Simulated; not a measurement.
# O6W2, PBE: a self-consistent calculation at fixed positions

Program: an electronic-structure code (development build), plane waves with its own PAW datasets. The cell is strained, with displaced atoms. It was generated, and needn't be a real material.

## Input

Lengths are in Å, energies in eV and positions fractional. Keys for the starting density, mixing and convergence are left out.

```yaml
crystal:
  lattice:
    - [5.55243412, 0.05254217, 0.0612447]
    - [0.05254217, 5.60892163, 0.03931924]
    - [0.04126689, 0.02649344, 3.70010009]
  atoms:
    - { symbol: O, position: [0.25020185, 0.24898056, 0.47558004] }
    - { symbol: O, position: [0.74972415, 0.75587468, 0.52108931] }
    - { symbol: W, position: [0.24873026, 0.24661222, 0.92842961] }
    - { symbol: W, position: [0.75136468, 0.74418308, 0.06556245] }
    - { symbol: O, position: [0.00212008, 0.99627366, 0.00264973] }
    - { symbol: O, position: [0.4943987, 0.99804627, 0.99968765] }
    - { symbol: O, position: [0.49691109, 0.50600825, 0.00319977] }
    - { symbol: O, position: [0.99793175, 0.50092261, 0.99357255] }
kpoints:
  mp_grid: { grid: [3, 3, 5], shift: [0.0, 0.0, 0.5] }
magnetization:
  spin_polarized: false
scf:
  occupations: { method: cold, width: 0.0304 }
  lower_state_search: "off"
hamiltonian:
  pseudopotentials: { kind: paw }
  xc: pbe
basis:
  ecutwfc: 420
```

## Result

- Free energy: -24175.3021 eV per cell, -3021.9128 eV per atom (its zero depends on the PAW datasets)
- Energy extrapolated to zero smearing: -24175.3021 eV per cell
- Valence electrons: 64
- k-points at the start of the run: 23
- Spin: not polarised

Electrons near each atom are the smooth valence density's integral over a sphere (radii in Å: O 0.95, W 1.40). The spheres may overlap, only waves up to 11 Å⁻¹ are summed, and the values aren't ionic charges.

| Atom | Electrons |
|---|---|
| O 1 | 5.95 |
| O 2 | 5.94 |
| W 3 | 13.47 |
| W 4 | 13.48 |
| O 5 | 5.68 |
| O 6 | 5.71 |
| O 7 | 5.67 |
| O 8 | 5.73 |

Long-wave Fourier components of the smooth valence density, as its integral over the cell times exp(-iG·r), in electrons:

| h k l | d, Å | Re | Im |
|---|---|---|---|
| 0 1 0 | 5.608 | 0.09 | 0.45 |
| 1 0 0 | 5.551 | 0.16 | -0.30 |
| 1 1 0 | 3.982 | -28.2 | -0.70 |
| 1 -1 0 | 3.909 | 27.9 | -0.50 |
| 0 0 1 | 3.699 | 25.7 | 0.22 |
| 1 0 1 | 3.110 | 5.03 | 0.04 |
| 0 1 1 | 3.108 | 4.61 | 0.49 |
| 0 1 -1 | 3.068 | -5.13 | 0.41 |
| 1 0 -1 | 3.047 | -4.68 | -0.34 |
| 0 2 0 | 2.804 | -4.53 | -0.61 |
| 2 0 0 | 2.775 | -4.49 | 0.47 |
| 1 1 1 | 2.745 | -3.24 | -1.21 |
| 1 -1 1 | 2.695 | 2.98 | -0.77 |
| 1 -1 -1 | 2.679 | 3.13 | -0.38 |

This state isn't known to be the ground state.
